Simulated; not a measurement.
# K2F6RhCa, r2SCAN: a self-consistent calculation at fixed positions

Program: an electronic-structure code (development build), plane waves with its own PAW datasets. The cell is a known structure type with other elements put in, then strained and with its atoms displaced. It was generated, and needn't be a real material.

## Input

Lengths are in Å, energies in eV and positions fractional. Keys for the starting density, mixing and convergence are left out.

```yaml
crystal:
  lattice:
    - [-0.100342, 4.374145, 4.194797]
    - [4.078678, -0.080952, 4.175407]
    - [3.955357, 4.231434, 0.042369]
  atoms:
    - { symbol: K, position: [0.238943, 0.252942, 0.260692] }
    - { symbol: K, position: [0.744751, 0.746894, 0.753815] }
    - { symbol: F, position: [0.759426, 0.243314, 0.234666] }
    - { symbol: F, position: [0.239175, 0.758617, 0.239792] }
    - { symbol: F, position: [0.230458, 0.770495, 0.760532] }
    - { symbol: F, position: [0.767728, 0.23045, 0.756746] }
    - { symbol: F, position: [0.232897, 0.243181, 0.764203] }
    - { symbol: F, position: [0.759105, 0.760084, 0.235764] }
    - { symbol: Rh, position: [0.998848, 0.003697, 0.999242] }
    - { symbol: Ca, position: [0.491111, 0.499309, 0.508058] }
kpoints:
  mp_grid: { grid: [4, 4, 4], shift: [0.5, 0.5, 0.5] }
magnetization:
  spin_polarized: false
scf:
  occupations: { method: fermi_dirac, width: 0.0281 }
  lower_state_search: "off"
hamiltonian:
  pseudopotentials: { kind: paw }
  xc: r2scan
basis:
  ecutwfc: 500
```

## Result

- Free energy: -16190.3601 eV per cell, -1619.0360 eV per atom (its zero depends on the PAW datasets)
- Energy extrapolated to zero smearing: -16190.3504 eV per cell
- Valence electrons: 87
- k-points at the start of the run: 32
- Spin: not polarised

Electrons near each atom are the smooth valence density's integral over a sphere (radii in Å: K 1.40, F 0.96, Rh 1.40, Ca 1.40). The spheres may overlap, only waves up to 11 Å⁻¹ are summed, and the values aren't ionic charges.

| Atom | Electrons |
|---|---|
| K 1 | 7.82 |
| K 2 | 7.82 |
| F 3 | 6.80 |
| F 4 | 6.75 |
| F 5 | 6.81 |
| F 6 | 6.76 |
| F 7 | 6.79 |
| F 8 | 6.77 |
| Rh 9 | 16.80 |
| Ca 10 | 8.79 |

Long-wave Fourier components of the smooth valence density, as its integral over the cell times exp(-iG·r), in electrons:

| h k l | d, Å | Re | Im |
|---|---|---|---|
| 1 0 0 | 4.932 | 10.0 | -0.26 |
| 0 1 0 | 4.905 | 9.03 | -0.36 |
| 1 1 1 | 4.780 | 8.87 | -0.20 |
| 0 0 1 | 4.717 | 8.86 | 0.45 |
| 1 0 1 | 4.338 | 20.2 | 1.17 |
| 1 1 0 | 4.163 | 20.1 | -0.62 |
| 0 1 1 | 4.063 | 20.0 | 0.80 |
| 1 -1 0 | 3.048 | 15.9 | 1.33 |
| 2 1 1 | 3.026 | 15.6 | 0.84 |
| 0 1 -1 | 2.982 | 15.3 | -0.31 |
| 1 2 1 | 2.917 | 15.1 | 0.79 |
| 1 0 -1 | 2.899 | 15.1 | 0.76 |
| 1 1 2 | 2.890 | 14.9 | -1.10 |
| 2 0 1 | 2.639 | 3.74 | 0.05 |

This state isn't known to be the ground state.
